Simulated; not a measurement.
# O12Pt2La4H12, a composed functional: a self-consistent calculation at fixed positions

Program: an electronic-structure code (development build), plane waves with its own PAW datasets. The cell is a slab in vacuum. It was generated, and needn't be a real material.

## Input

Lengths are in Å, energies in eV and positions fractional. Keys for the starting density, mixing and convergence are left out.

```yaml
crystal:
  lattice:
    - [5.898752, 0.0, 0.0]
    - [2.847962, 5.248786, 0.0]
    - [0.0, 0.0, 26.10262604]
  atoms:
    - { symbol: O, position: [0.272086, 0.719507, 0.37814506] }
    - { symbol: O, position: [0.23561, 0.654322, 0.57663663] }
    - { symbol: O, position: [0.956658, 0.27961, 0.37898845] }
    - { symbol: O, position: [0.909829, 0.215989, 0.57661547] }
    - { symbol: O, position: [0.704876, 0.960327, 0.37818662] }
    - { symbol: O, position: [0.669637, 0.904053, 0.5757615] }
    - { symbol: O, position: [0.662248, 0.228499, 0.47490185] }
    - { symbol: O, position: [0.634401, 0.158697, 0.6705874] }
    - { symbol: O, position: [0.971193, 0.685327, 0.47416426] }
    - { symbol: O, position: [0.941617, 0.588832, 0.67436227] }
    - { symbol: O, position: [0.229293, 0.967164, 0.46673846] }
    - { symbol: O, position: [0.181212, 0.944019, 0.67188725] }
    - { symbol: Pt, position: [0.981468, 0.999431, 0.32563773] }
    - { symbol: Pt, position: [0.945579, 0.934896, 0.52544957] }
    - { symbol: La, position: [0.338054, 0.317767, 0.32603298] }
    - { symbol: La, position: [0.274884, 0.273734, 0.5261471] }
    - { symbol: La, position: [0.676963, 0.63759, 0.32585992] }
    - { symbol: La, position: [0.617597, 0.596141, 0.53096337] }
    - { symbol: H, position: [0.331694, 0.771876, 0.40692475] }
    - { symbol: H, position: [0.270853, 0.728448, 0.60825484] }
    - { symbol: H, position: [0.816545, 0.328481, 0.4086599] }
    - { symbol: H, position: [0.787664, 0.26718, 0.60651364] }
    - { symbol: H, position: [0.771079, 0.815092, 0.40770844] }
    - { symbol: H, position: [0.732716, 0.77687, 0.60709177] }
    - { symbol: H, position: [0.612475, 0.174221, 0.44690585] }
    - { symbol: H, position: [0.556307, 0.107818, 0.64339777] }
    - { symbol: H, position: [0.108523, 0.614008, 0.44589015] }
    - { symbol: H, position: [0.07681, 0.567234, 0.6432368] }
    - { symbol: H, position: [0.166071, 0.109985, 0.44645015] }
    - { symbol: H, position: [0.136486, 0.042101, 0.6460277] }
kpoints:
  mp_grid: { grid: [4, 4, 1], shift: [0.5, 0.5, 0.0] }
magnetization:
  spin_polarized: false
scf:
  occupations: { method: fermi_dirac }
  lower_state_search: "off"
hamiltonian:
  pseudopotentials: { kind: paw }
  xc: { exchange: { rpw86: 0.46, slater: 0.54 }, correlation: vwn5 }
efield:
  axis: 3
  dipole_correction: true
basis:
  ecutwfc: 420
```

## Result

- Free energy: -56746.2358 eV per cell, -1891.5412 eV per atom (its zero depends on the PAW datasets)
- Energy extrapolated to zero smearing: -56745.8853 eV per cell
- Valence electrons: 164
- k-points at the start of the run: 8
- Spin: not polarised

Electrons near each atom are the smooth valence density's integral over a sphere (radii in Å: O 0.95, Pt 1.40, La 1.40, H 0.66). The spheres may overlap, only waves up to 11 Å⁻¹ are summed, and the values aren't ionic charges.

| Atom | Electrons |
|---|---|
| O 1 | 5.84 |
| O 2 | 5.82 |
| O 3 | 5.76 |
| O 4 | 5.83 |
| O 5 | 5.74 |
| O 6 | 5.80 |
| O 7 | 5.91 |
| O 8 | 5.52 |
| O 9 | 5.84 |
| O 10 | 5.39 |
| O 11 | 5.87 |
| O 12 | 5.66 |
| Pt 13 | 16.86 |
| Pt 14 | 17.22 |
| La 15 | 8.19 |
| La 16 | 8.23 |
| La 17 | 8.28 |
| La 18 | 8.33 |
| H 19 | 1.12 |
| H 20 | 0.94 |
| H 21 | 0.83 |
| H 22 | 0.93 |
| H 23 | 0.80 |
| H 24 | 0.83 |
| H 25 | 1.24 |
| H 26 | 1.06 |
| H 27 | 0.91 |
| H 28 | 0.79 |
| H 29 | 1.20 |
| H 30 | 1.44 |

Long-wave Fourier components of the smooth valence density, as its integral over the cell times exp(-iG·r), in electrons:

| h k l | d, Å | Re | Im |
|---|---|---|---|
| 0 0 1 | 26.103 | -121 | -18.1 |
| 0 0 2 | 13.051 | 34.3 | 11.9 |
| 0 0 3 | 8.701 | 18.8 | 14.2 |
| 0 0 4 | 6.526 | -6.83 | -35.0 |
| 0 1 0 | 5.249 | 28.4 | 6.93 |
| 0 0 5 | 5.221 | -31.8 | 34.7 |
| 1 0 0 | 5.185 | 28.9 | 9.90 |
| 0 1 1 | 5.146 | -22.3 | -10.9 |
| 0 1 -1 | 5.146 | -19.2 | -1.99 |
| 1 1 0 | 5.100 | 23.7 | 13.6 |
| 1 0 1 | 5.085 | -20.5 | -11.6 |
| 1 0 -1 | 5.085 | -21.1 | -3.43 |
| 1 1 1 | 5.005 | -20.9 | -19.3 |
| 1 1 -1 | 5.005 | -14.6 | -3.60 |

This state isn't known to be the ground state.
